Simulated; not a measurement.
# LaIr3Si2, HSE06: a self-consistent calculation at fixed positions

Program: an electronic-structure code (development build), plane waves with its own PAW datasets. The cell is a known structure type with other elements put in, then strained and with its atoms displaced. It was generated, and needn't be a real material.

## Input

Lengths are in Å, energies in eV and positions fractional. Keys for the starting density, mixing and convergence are left out.

```yaml
crystal:
  lattice:
    - [5.966069, -0.050284, 0.096815]
    - [-3.026581, 5.259092, 0.048703]
    - [0.054425, 0.063036, 3.386342]
  atoms:
    - { symbol: La, position: [0.005165, 0.996174, 0.992723] }
    - { symbol: Ir, position: [0.496826, 0.001026, 0.499619] }
    - { symbol: Ir, position: [0.505265, 0.518885, 0.49035] }
    - { symbol: Ir, position: [0.985926, 0.498205, 0.534266] }
    - { symbol: Si, position: [0.335073, 0.675747, 0.984516] }
    - { symbol: Si, position: [0.663117, 0.325925, 0.003717] }
kpoints:
  mp_grid: { grid: [2, 2, 3], shift: [0, 0, 0] }
magnetization:
  spin_polarized: false
scf:
  occupations: { method: fermi_dirac }
hamiltonian:
  pseudopotentials: { kind: paw }
  xc: hse06
basis:
  ecutwfc: 420
```

## Result

The hybrid ran on the mesh above. Its free energy and density were then corrected to a 4×4×5 mesh, by adding the change that a PBE run showed between the two meshes.

- Free energy: -43343.0629 eV per cell, -7223.8438 eV per atom (its zero depends on the PAW datasets)
- Valence electrons: 70
- k-points at the start of the run: 8
- Spin: not polarised

Electrons near each atom are the smooth valence density's integral over a sphere (radii in Å: La 1.40, Ir 1.40, Si 1.40). The spheres may overlap, only waves up to 11 Å⁻¹ are summed, and the values aren't ionic charges.

| Atom | Electrons |
|---|---|
| La 1 | 8.11 |
| Ir 2 | 16.25 |
| Ir 3 | 16.14 |
| Ir 4 | 16.21 |
| Si 5 | 4.12 |
| Si 6 | 4.18 |

Long-wave Fourier components of the smooth valence density, as its integral over the cell times exp(-iG·r), in electrons:

| h k l | d, Å | Re | Im |
|---|---|---|---|
| 0 1 0 | 5.231 | -8.93 | 1.63 |
| 1 -1 0 | 5.220 | -9.42 | -0.71 |
| 1 0 0 | 5.142 | -9.33 | 1.19 |
| 0 0 1 | 3.383 | -25.4 | 2.05 |
| 1 -2 0 | 3.034 | -3.95 | -2.06 |
| 1 1 0 | 2.987 | -4.24 | -2.68 |
| 2 -1 0 | 2.982 | -3.98 | -2.06 |
| 0 1 1 | 2.891 | 12.0 | -2.28 |
| 1 0 1 | 2.889 | 12.4 | 1.75 |
| 1 -1 1 | 2.852 | 12.0 | -2.57 |
| 1 -1 -1 | 2.826 | 11.6 | 2.41 |
| 0 1 -1 | 2.793 | 11.6 | 0.50 |
| 1 0 -1 | 2.768 | 11.9 | -3.71 |
| 0 2 0 | 2.615 | 27.7 | -1.76 |

This state isn't known to be the ground state.
